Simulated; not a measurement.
# HfSr2F6, PBEsol: a self-consistent calculation at fixed positions

Program: an electronic-structure code (development build), plane waves with its own PAW datasets. The cell is a known structure type with other elements put in, at an estimated volume. It was generated, and needn't be a real material.

## Input

Lengths are in Å, energies in eV and positions fractional. Keys for the starting density, mixing and convergence are left out.

```yaml
crystal:
  lattice:
    - [2.789753, 4.83199, 0.0]
    - [-2.789753, 4.83199, 0.0]
    - [0.0, 0.0, 5.209505]
  atoms:
    - { symbol: Hf, position: [0.0, 0.0, 0.0] }
    - { symbol: Sr, position: [0.3333, 0.3334, 0.5] }
    - { symbol: Sr, position: [0.6667, 0.6666, 0.5] }
    - { symbol: F, position: [0.0, 0.3278, 0.2554] }
    - { symbol: F, position: [0.6722, 0.0, 0.2554] }
    - { symbol: F, position: [0.3278, 0.6722, 0.2554] }
    - { symbol: F, position: [0.6722, 0.3278, 0.7446] }
    - { symbol: F, position: [0.3278, 0.0, 0.7446] }
    - { symbol: F, position: [0.0, 0.6722, 0.7446] }
kpoints:
  mp_grid: { grid: [4, 4, 4], shift: [0.0, 0.0, 0.0] }
magnetization:
  spin_polarized: false
scf:
  occupations: { method: fermi_dirac, width: 0.0321 }
  lower_state_search: "off"
hamiltonian:
  pseudopotentials: { kind: paw }
  xc: pbesol
basis:
  ecutwfc: 420
```

## Result

- Free energy: -27394.9218 eV per cell, -3043.8802 eV per atom (its zero depends on the PAW datasets)
- Energy extrapolated to zero smearing: -27394.8884 eV per cell
- Valence electrons: 88
- k-points at the start of the run: 24
- Spin: not polarised

Electrons near each atom are the smooth valence density's integral over a sphere (radii in Å: Hf 1.40, Sr 1.40, F 0.96). The spheres may overlap, only waves up to 11 Å⁻¹ are summed, and the values aren't ionic charges.

| Atom | Electrons |
|---|---|
| Hf 1 | 23.88 |
| Sr 2 | 8.38 |
| Sr 3 | 8.38 |
| F 4 | 6.74 |
| F 5 | 6.74 |
| F 6 | 6.74 |
| F 7 | 6.74 |
| F 8 | 6.74 |
| F 9 | 6.74 |

Long-wave Fourier components of the smooth valence density, as its integral over the cell times exp(-iG·r), in electrons:

| h k l | d, Å | Re | Im |
|---|---|---|---|
| 0 0 1 | 5.210 | 6.14 | 0.00 |
| 0 1 0 | 4.832 | 15.4 | 0.00 |
| 1 0 0 | 4.832 | 15.4 | 0.00 |
| 1 1 0 | 4.832 | 15.4 | 0.00 |
| 0 1 1 | 3.543 | 24.6 | 0.00 |
| 0 1 -1 | 3.543 | 24.6 | 0.00 |
| 1 0 1 | 3.543 | 24.6 | 0.00 |
| 1 0 -1 | 3.543 | 24.6 | 0.00 |
| 1 1 1 | 3.543 | 24.6 | 0.00 |
| 1 1 -1 | 3.543 | 24.6 | 0.00 |
| 1 2 0 | 2.790 | 9.36 | 0.00 |
| 1 -1 0 | 2.790 | 9.36 | 0.00 |
| 2 1 0 | 2.790 | 9.36 | 0.00 |
| 0 0 2 | 2.605 | -6.56 | 0.00 |

This state isn't known to be the ground state.
